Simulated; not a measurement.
# Ag6Cu4As4Se4, PBE: a self-consistent calculation at fixed positions

Program: an electronic-structure code (development build), plane waves with its own PAW datasets. The cell is a stack of two films. It was generated, and needn't be a real material.

## Input

Lengths are in Å, energies in eV and positions fractional. Keys for the starting density, mixing and convergence are left out.

```yaml
crystal:
  lattice:
    - [5.141345, -0.030741, 0.003827]
    - [-0.020056, 3.37585, -0.000415]
    - [0.015642, -0.002601, 21.136058]
  atoms:
    - { symbol: Ag, position: [0.681082, 0.687813, 0.036523] }
    - { symbol: Ag, position: [0.739749, 0.172758, 0.12847] }
    - { symbol: Ag, position: [0.694268, 0.674313, 0.219324] }
    - { symbol: Ag, position: [0.200748, 0.166838, 0.067206] }
    - { symbol: Ag, position: [0.211692, 0.698308, 0.158061] }
    - { symbol: Ag, position: [0.206498, 0.186068, 0.254652] }
    - { symbol: Cu, position: [0.66695, 0.086067, 0.697567] }
    - { symbol: Cu, position: [0.822449, 0.612804, 0.930421] }
    - { symbol: Cu, position: [0.189001, 0.622559, 0.59112] }
    - { symbol: Cu, position: [0.301471, 0.0667, 0.356939] }
    - { symbol: As, position: [0.403144, 0.078937, 0.807032] }
    - { symbol: As, position: [0.102278, 0.597144, 0.819043] }
    - { symbol: As, position: [0.902578, 0.582613, 0.483045] }
    - { symbol: As, position: [0.586274, 0.090827, 0.468085] }
    - { symbol: Se, position: [0.424156, 0.079939, 0.589979] }
    - { symbol: Se, position: [0.070814, 0.570111, 0.365965] }
    - { symbol: Se, position: [0.940947, 0.577845, 0.697307] }
    - { symbol: Se, position: [0.564022, 0.046728, 0.923928] }
kpoints:
  mp_grid: { grid: [4, 5, 1], shift: [0.0, 0.0, 0.0] }
magnetization:
  spin_polarized: false
scf:
  occupations: { method: methfessel_paxton, width: 0.0972 }
  lower_state_search: "off"
hamiltonian:
  pseudopotentials: { kind: paw }
  xc: pbe
basis:
  ecutwfc: 420
```

## Result

- Free energy: -113337.0971 eV per cell, -6296.5054 eV per atom (its zero depends on the PAW datasets)
- Energy extrapolated to zero smearing: -113337.0986 eV per cell
- Valence electrons: 314
- k-points at the start of the run: 11
- Spin: not polarised

Electrons near each atom are the smooth valence density's integral over a sphere (radii in Å: Ag 1.40, Cu 1.40, As 1.40, Se 1.40). The spheres may overlap, only waves up to 11 Å⁻¹ are summed, and the values aren't ionic charges.

| Atom | Electrons |
|---|---|
| Ag 1 | 18.16 |
| Ag 2 | 18.24 |
| Ag 3 | 18.07 |
| Ag 4 | 18.09 |
| Ag 5 | 18.22 |
| Ag 6 | 18.18 |
| Cu 7 | 18.80 |
| Cu 8 | 19.07 |
| Cu 9 | 19.24 |
| Cu 10 | 19.34 |
| As 11 | 14.27 |
| As 12 | 14.20 |
| As 13 | 14.16 |
| As 14 | 14.12 |
| Se 15 | 15.63 |
| Se 16 | 15.54 |
| Se 17 | 15.24 |
| Se 18 | 15.43 |

Long-wave Fourier components of the smooth valence density, as its integral over the cell times exp(-iG·r), in electrons:

| h k l | d, Å | Re | Im |
|---|---|---|---|
| 0 0 1 | 21.136 | 12.3 | -15.5 |
| 0 0 2 | 10.568 | -5.43 | -25.0 |
| 0 0 3 | 7.045 | -2.68 | -2.18 |
| 0 0 4 | 5.284 | -20.1 | 8.68 |
| 1 0 0 | 5.141 | -0.67 | -5.44 |
| 1 0 1 | 4.997 | -28.9 | 23.6 |
| 1 0 -1 | 4.994 | 15.4 | 39.6 |
| 1 0 2 | 4.626 | -3.15 | 28.3 |
| 1 0 -2 | 4.620 | -17.4 | 22.3 |
| 0 0 5 | 4.227 | -2.53 | 6.12 |
| 1 0 3 | 4.156 | 11.0 | -11.9 |
| 1 0 -3 | 4.150 | -4.70 | 12.8 |
| 1 0 4 | 3.688 | -90.2 | 42.2 |
| 1 0 -4 | 3.682 | 77.8 | 43.4 |

This state isn't known to be the ground state.
